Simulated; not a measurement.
# Bi2Ba2Sb2NaO6, r2SCAN: a self-consistent calculation at fixed positions

Program: an electronic-structure code (development build), plane waves with its own PAW datasets. The cell is a stack of two films. It was generated, and needn't be a real material.

## Input

Lengths are in Å, energies in eV and positions fractional. Keys for the starting density, mixing and convergence are left out.

```yaml
crystal:
  lattice:
    - [4.760831, -0.044309, 0.026878]
    - [-2.332695, -5.163962, -0.021303]
    - [0.060875, 0.016539, 11.119538]
  atoms:
    - { symbol: Bi, position: [0.241527, 0.605295, 0.300995] }
    - { symbol: Ba, position: [0.58228, 0.266984, 0.469491] }
    - { symbol: Ba, position: [0.91385, 0.958758, 0.131918] }
    - { symbol: Sb, position: [0.635756, 0.391763, 0.123982] }
    - { symbol: Sb, position: [0.867926, 0.840013, 0.482255] }
    - { symbol: Bi, position: [0.367623, 0.711224, 0.943636] }
    - { symbol: Na, position: [0.700959, 0.385466, 0.753969] }
    - { symbol: O, position: [0.086601, 0.371728, 0.660777] }
    - { symbol: O, position: [0.295388, 0.988613, 0.662423] }
    - { symbol: O, position: [0.702228, 0.7782, 0.660763] }
    - { symbol: O, position: [0.302725, 0.383735, 0.846644] }
    - { symbol: O, position: [0.09011, 0.770023, 0.852449] }
    - { symbol: O, position: [0.678574, 0.974703, 0.850854] }
kpoints:
  mp_grid: { grid: [4, 4, 2], shift: [0.0, 0.0, 0.5] }
magnetization:
  spin_polarized: false
scf:
  occupations: { method: gaussian, width: 0.2295 }
  lower_state_search: "off"
hamiltonian:
  pseudopotentials: { kind: paw }
  xc: r2scan
basis:
  ecutwfc: 500
```

## Result

- Free energy: -54632.4682 eV per cell, -4202.4976 eV per atom (its zero depends on the PAW datasets)
- Energy extrapolated to zero smearing: -54632.2761 eV per cell
- Valence electrons: 125
- k-points at the start of the run: 16
- Spin: not polarised

Electrons near each atom are the smooth valence density's integral over a sphere (radii in Å: Bi 1.40, Ba 1.40, Sb 1.40, Na 1.40, O 0.95). The spheres may overlap, only waves up to 11 Å⁻¹ are summed, and the values aren't ionic charges.

| Atom | Electrons |
|---|---|
| Bi 1 | 12.88 |
| Ba 2 | 7.44 |
| Ba 3 | 7.48 |
| Sb 4 | 13.15 |
| Sb 5 | 13.09 |
| Bi 6 | 13.64 |
| Na 7 | 8.53 |
| O 8 | 5.25 |
| O 9 | 5.23 |
| O 10 | 5.33 |
| O 11 | 5.46 |
| O 12 | 5.65 |
| O 13 | 5.53 |

Long-wave Fourier components of the smooth valence density, as its integral over the cell times exp(-iG·r), in electrons:

| h k l | d, Å | Re | Im |
|---|---|---|---|
| 0 0 1 | 11.119 | 3.30 | 9.69 |
| 0 0 2 | 5.559 | -3.28 | 2.32 |
| 0 1 0 | 5.185 | -10.7 | 15.5 |
| 0 1 -1 | 4.705 | -8.32 | -6.51 |
| 0 1 1 | 4.694 | -7.55 | 7.47 |
| 1 0 0 | 4.357 | -6.85 | 5.37 |
| 1 -1 0 | 4.296 | 1.24 | -1.46 |
| 1 0 1 | 4.069 | -12.2 | -8.34 |
| 1 0 -1 | 4.044 | -11.7 | -4.89 |
| 1 -1 1 | 4.023 | -9.40 | 4.00 |
| 1 -1 -1 | 3.992 | -7.60 | 6.21 |
| 0 1 -2 | 3.798 | 28.5 | 11.9 |
| 0 1 2 | 3.786 | -2.86 | 7.84 |
| 0 0 3 | 3.706 | -12.2 | -3.74 |

This state isn't known to be the ground state.
